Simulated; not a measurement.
# Cr2Pb3In, r2SCAN: a self-consistent calculation at fixed positions

Program: an electronic-structure code (development build), plane waves with its own PAW datasets. The cell is a crystal's, with a point defect. It was generated, and needn't be a real material.

## Input

Lengths are in Å, energies in eV and positions fractional. Keys for the starting density, mixing and convergence are left out.

```yaml
crystal:
  lattice:
    - [0.008075, 5.573575, 0.028396]
    - [6.899526, -2.776828, -0.02134]
    - [2.995712, -0.028058, -6.342968]
  atoms:
    - { symbol: Cr, position: [0.789411, 0.602333, 0.665624], spin: 3.0 }
    - { symbol: Cr, position: [0.187262, 0.382597, 0.371157], spin: -3.0 }
    - { symbol: Pb, position: [0.13872, 0.218133, 0.897301] }
    - { symbol: In, position: [0.862346, 0.665213, 0.091217] }
    - { symbol: Pb, position: [0.531342, 0.038463, 0.728039] }
    - { symbol: Pb, position: [0.5258, 0.933816, 0.267645] }
kpoints:
  mp_grid: { grid: [4, 3, 3], shift: [0.5, 0.0, 0.5] }
magnetization:
  spin_polarized: true
scf:
  occupations: { method: fermi_dirac }
hamiltonian:
  pseudopotentials: { kind: paw }
  xc: r2scan
basis:
  ecutwfc: 500
```

## Result

- Free energy: -48134.6923 eV per cell, -8022.4487 eV per atom (its zero depends on the PAW datasets)
- Energy extrapolated to zero smearing: -48134.6260 eV per cell
- Valence electrons: 83
- k-points at the start of the run: 18
- Spin: collinear
- Total spin moment of the cell: about 0.1 μB

Electrons near each atom are the smooth valence density's integral over a sphere (radii in Å: Cr 1.40, Pb 1.40, In 1.40). The spheres may overlap, only waves up to 11 Å⁻¹ are summed, and the values aren't ionic charges. The spin moments are the program's own, from other spheres that don't overlap.

| Atom | Electrons | Spin moment, μB |
|---|---|---|
| Cr 1 | 12.65 | 4.50 |
| Cr 2 | 12.65 | -4.53 |
| Pb 3 | 11.89 | 0.05 |
| In 4 | 11.25 | -0.01 |
| Pb 5 | 11.86 | -0.01 |
| Pb 6 | 11.85 | 0.00 |

Long-wave Fourier components of the smooth valence density, as its integral over the cell times exp(-iG·r), in electrons:

| h k l | d, Å | Re | Im |
|---|---|---|---|
| 0 0 1 | 6.340 | 1.02 | 2.77 |
| 0 1 0 | 6.239 | -0.35 | -0.92 |
| 0 1 1 | 5.880 | 12.7 | 3.84 |
| 1 0 0 | 5.102 | -0.19 | 4.03 |
| 1 -1 0 | 5.076 | 1.54 | 1.08 |
| 1 -1 -1 | 4.373 | -7.44 | -9.59 |
| 1 0 1 | 4.342 | -0.10 | 1.08 |
| 0 1 -1 | 3.721 | 0.55 | -1.44 |
| 1 0 -1 | 3.688 | 15.9 | 1.54 |
| 1 -1 1 | 3.649 | 19.8 | -3.24 |
| 0 1 2 | 3.494 | 12.9 | 1.13 |
| 1 1 1 | 3.484 | 8.90 | -2.47 |
| 1 -2 -1 | 3.483 | 5.80 | 9.89 |
| 0 2 1 | 3.443 | 10.4 | -10.1 |

This state isn't known to be the ground state.
